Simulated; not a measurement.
# Co2TiSn, a composed functional: a self-consistent calculation at fixed positions

Program: an electronic-structure code (development build), plane waves with its own PAW datasets. The cell matches entry 1525529 of the Crystallography Open Database, at 1.020 times its volume per atom.

## Input

Lengths are in Å, energies in eV and positions fractional. Keys for the starting density, mixing and convergence are left out.

```yaml
crystal:
  lattice:
    - [0.0, 3.05838956, 3.05838956]
    - [3.05838956, 0.0, 3.05838956]
    - [3.05838956, 3.05838956, 0.0]
  atoms:
    - { symbol: Co, position: [0.25, 0.25, 0.25], spin: 3.0 }
    - { symbol: Co, position: [0.75, 0.75, 0.75], spin: 3.0 }
    - { symbol: Ti, position: [0.5, 0.5, 0.5], spin: 1.0 }
    - { symbol: Sn, position: [0.0, 0.0, 0.0], spin: 0.0 }
kpoints:
  mp_grid: { grid: [5, 5, 5], shift: [0, 0, 0] }
magnetization:
  spin_polarized: true
scf:
  occupations: { method: gaussian, width: 0.0303 }
hamiltonian:
  pseudopotentials: { kind: paw }
  xc:
    exchange: pbe
    correlation: pbe
    exx: { coeff: 0.259, omega: 0.129 }
basis:
  ecutwfc: 420
```

## Result

- Free energy: -18777.5845 eV per cell, -4694.3961 eV per atom (its zero depends on the PAW datasets)
- Energy extrapolated to zero smearing: -18777.5845 eV per cell
- Valence electrons: 60
- k-points at the start of the run: 10
- Spin: collinear
- Total spin moment of the cell: about 2.0 μB

Electrons near each atom are the smooth valence density's integral over a sphere (radii in Å: Co 1.39, Ti 1.40, Sn 1.40). The spheres may overlap, only waves up to 11 Å⁻¹ are summed, and the values aren't ionic charges. The spin moments are the program's own, from other spheres that don't overlap.

| Atom | Electrons | Spin moment, μB |
|---|---|---|
| Co 1 | 16.76 | 1.58 |
| Co 2 | 16.76 | 1.58 |
| Ti 3 | 11.01 | -0.64 |
| Sn 4 | 12.65 | 0.00 |

Long-wave Fourier components of the smooth valence density, as its integral over the cell times exp(-iG·r), in electrons:

| h k l | d, Å | Re | Im |
|---|---|---|---|
| 0 0 1 | 3.531 | 1.13 | 0.00 |
| 0 1 0 | 3.531 | 1.13 | 0.00 |
| 1 0 0 | 3.531 | 1.13 | 0.00 |
| 1 1 1 | 3.531 | 1.13 | 0.00 |
| 0 1 1 | 3.058 | -9.90 | 0.00 |
| 1 0 1 | 3.058 | -9.90 | 0.00 |
| 1 1 0 | 3.058 | -9.90 | 0.00 |
| 0 1 -1 | 2.163 | 31.4 | 0.00 |
| 1 0 -1 | 2.163 | 31.4 | 0.00 |
| 1 1 2 | 2.163 | 31.4 | 0.00 |
| 1 -1 0 | 2.163 | 31.4 | 0.00 |
| 1 2 1 | 2.163 | 31.4 | 0.00 |
| 2 1 1 | 2.163 | 31.4 | 0.00 |
| 0 1 2 | 1.844 | 0.40 | 0.00 |

This state isn't known to be the ground state.
